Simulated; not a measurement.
# Pd2SmAl3, PBE: a self-consistent calculation at fixed positions

Program: an electronic-structure code (development build), plane waves with its own PAW datasets. The cell is strained, with displaced atoms. It was generated, and needn't be a real material.

## Input

Lengths are in Å, energies in eV and positions fractional. Keys for the starting density, mixing and convergence are left out.

```yaml
crystal:
  lattice:
    - [2.708204, 4.703424, 0.017766]
    - [-2.694622, 4.695583, -0.000674]
    - [0.014306, 0.007656, 4.125291]
  atoms:
    - { symbol: Pd, position: [0.301018, 0.342099, 0.920645] }
    - { symbol: Pd, position: [0.60725, 0.688901, 0.954955] }
    - { symbol: Sm, position: [0.971297, 0.023378, 0.997989] }
    - { symbol: Al, position: [0.459212, 0.470258, 0.527299] }
    - { symbol: Al, position: [0.455364, 0.064425, 0.51345] }
    - { symbol: Al, position: [0.959099, 0.514543, 0.506415] }
kpoints:
  mp_grid: { grid: [4, 4, 4], shift: [0.5, 0.5, 0.0] }
magnetization:
  spin_polarized: false
scf:
  occupations: { method: fermi_dirac }
  lower_state_search: "off"
hamiltonian:
  pseudopotentials: { kind: paw }
  xc: pbe
basis:
  ecutwfc: 420
```

## Result

- Free energy: -23800.2636 eV per cell, -3966.7106 eV per atom (its zero depends on the PAW datasets)
- Energy extrapolated to zero smearing: -23799.8483 eV per cell
- Valence electrons: 61
- k-points at the start of the run: 32
- Spin: not polarised

Electrons near each atom are the smooth valence density's integral over a sphere (radii in Å: Pd 1.40, Sm 1.40, Al 1.40). The spheres may overlap, only waves up to 11 Å⁻¹ are summed, and the values aren't ionic charges.

| Atom | Electrons |
|---|---|
| Pd 1 | 17.87 |
| Pd 2 | 17.47 |
| Sm 3 | 13.69 |
| Al 4 | 2.90 |
| Al 5 | 2.86 |
| Al 6 | 2.43 |

Long-wave Fourier components of the smooth valence density, as its integral over the cell times exp(-iG·r), in electrons:

| h k l | d, Å | Re | Im |
|---|---|---|---|
| 1 1 0 | 4.699 | -3.25 | -1.58 |
| 1 0 0 | 4.690 | -6.10 | -3.11 |
| 0 1 0 | 4.678 | -3.55 | -1.23 |
| 0 0 1 | 4.125 | 33.4 | 11.4 |
| 1 0 1 | 3.110 | 0.52 | -5.49 |
| 1 1 1 | 3.106 | -1.58 | -7.25 |
| 0 1 -1 | 3.100 | -2.36 | 5.34 |
| 1 1 -1 | 3.095 | 1.12 | 1.64 |
| 0 1 1 | 3.088 | 1.18 | -3.47 |
| 1 0 -1 | 3.086 | -6.35 | 3.48 |
| 2 1 0 | 2.714 | 26.2 | 11.1 |
| 1 2 0 | 2.707 | 28.8 | 1.12 |
| 1 -1 0 | 2.701 | 26.6 | 10.1 |
| 2 2 0 | 2.350 | -3.21 | -3.45 |

This state isn't known to be the ground state.
